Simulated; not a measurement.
# Cu2Sc2O4, r2SCAN +U: a self-consistent calculation at fixed positions

Program: an electronic-structure code (development build), plane waves with its own PAW datasets. The cell matches entry 4000162 of the Crystallography Open Database, at 1.016 times its volume per atom.

## Input

Lengths are in Å, energies in eV and positions fractional. Keys for the starting density, mixing and convergence are left out.

```yaml
crystal:
  lattice:
    - [3.23542933, 0.0, 0.0]
    - [-1.61771467, 2.80196103, 0.0]
    - [0.0, 0.0, 11.46605915]
  atoms:
    - { symbol: Cu, position: [0.3333, 0.6667, 0.25] }
    - { symbol: Cu, position: [0.6666, 0.3333, 0.75] }
    - { symbol: Sc, position: [0.0, 0.0, 0.0] }
    - { symbol: Sc, position: [0.0, 0.0, 0.5] }
    - { symbol: O, position: [0.3333, 0.6667, 0.08953] }
    - { symbol: O, position: [0.6666, 0.3333, 0.58953] }
    - { symbol: O, position: [0.3333, 0.6667, 0.41047] }
    - { symbol: O, position: [0.6667, 0.3334, 0.91047] }
kpoints:
  mp_grid: { grid: [6, 6, 2], shift: [0.0, 0.0, 0.0] }
magnetization:
  spin_polarized: false
scf:
  occupations: { method: gaussian, width: 0.0977 }
hamiltonian:
  pseudopotentials: { kind: paw }
  xc: r2scan
  hubbard:
    projectors: all-electron-ortho-atomic
    sites: [{ species: Cu, l: d, u_eff: 5.19 }]
basis:
  ecutwfc: 500
```

## Result

- Free energy: -19826.9918 eV per cell, -2478.3740 eV per atom (its zero depends on the PAW datasets)
- Energy extrapolated to zero smearing: -19826.9918 eV per cell
- Valence electrons: 84
- k-points at the start of the run: 40
- Spin: not polarised

Electrons near each atom are the smooth valence density's integral over a sphere (radii in Å: Cu 1.40, Sc 1.40, O 0.95). The spheres may overlap, only waves up to 11 Å⁻¹ are summed, and the values aren't ionic charges.

| Atom | Electrons |
|---|---|
| Cu 1 | 18.99 |
| Cu 2 | 18.99 |
| Sc 3 | 9.86 |
| Sc 4 | 9.86 |
| O 5 | 5.80 |
| O 6 | 5.79 |
| O 7 | 5.79 |
| O 8 | 5.80 |

Eigenvalues of the Hubbard occupation matrices (for one spin):

- Cu 1 3d: 0.89 1.00 1.00 1.00 1.00
- Cu 2 3d: 0.89 1.00 1.00 1.00 1.00

Long-wave Fourier components of the smooth valence density, as its integral over the cell times exp(-iG·r), in electrons:

| h k l | d, Å | Re | Im |
|---|---|---|---|
| 0 0 2 | 5.733 | -7.17 | 0.00 |
| 0 0 4 | 2.866 | 29.8 | 0.00 |
| 1 -1 0 | 2.802 | -11.0 | -0.01 |
| 1 0 0 | 2.802 | -11.0 | -0.01 |
| 0 1 0 | 2.802 | -11.0 | 0.00 |
| 1 -1 1 | 2.722 | 31.9 | 0.01 |
| 1 -1 -1 | 2.722 | -31.9 | -0.01 |
| 1 0 1 | 2.722 | -31.9 | -0.01 |
| 1 0 -1 | 2.722 | 31.9 | 0.01 |
| 0 1 1 | 2.722 | 31.9 | 0.00 |
| 0 1 -1 | 2.722 | -31.9 | 0.00 |
| 1 -1 2 | 2.517 | 20.6 | 0.00 |
| 1 -1 -2 | 2.517 | 20.6 | 0.00 |
| 1 0 2 | 2.517 | 20.6 | 0.01 |

This state isn't known to be the ground state.
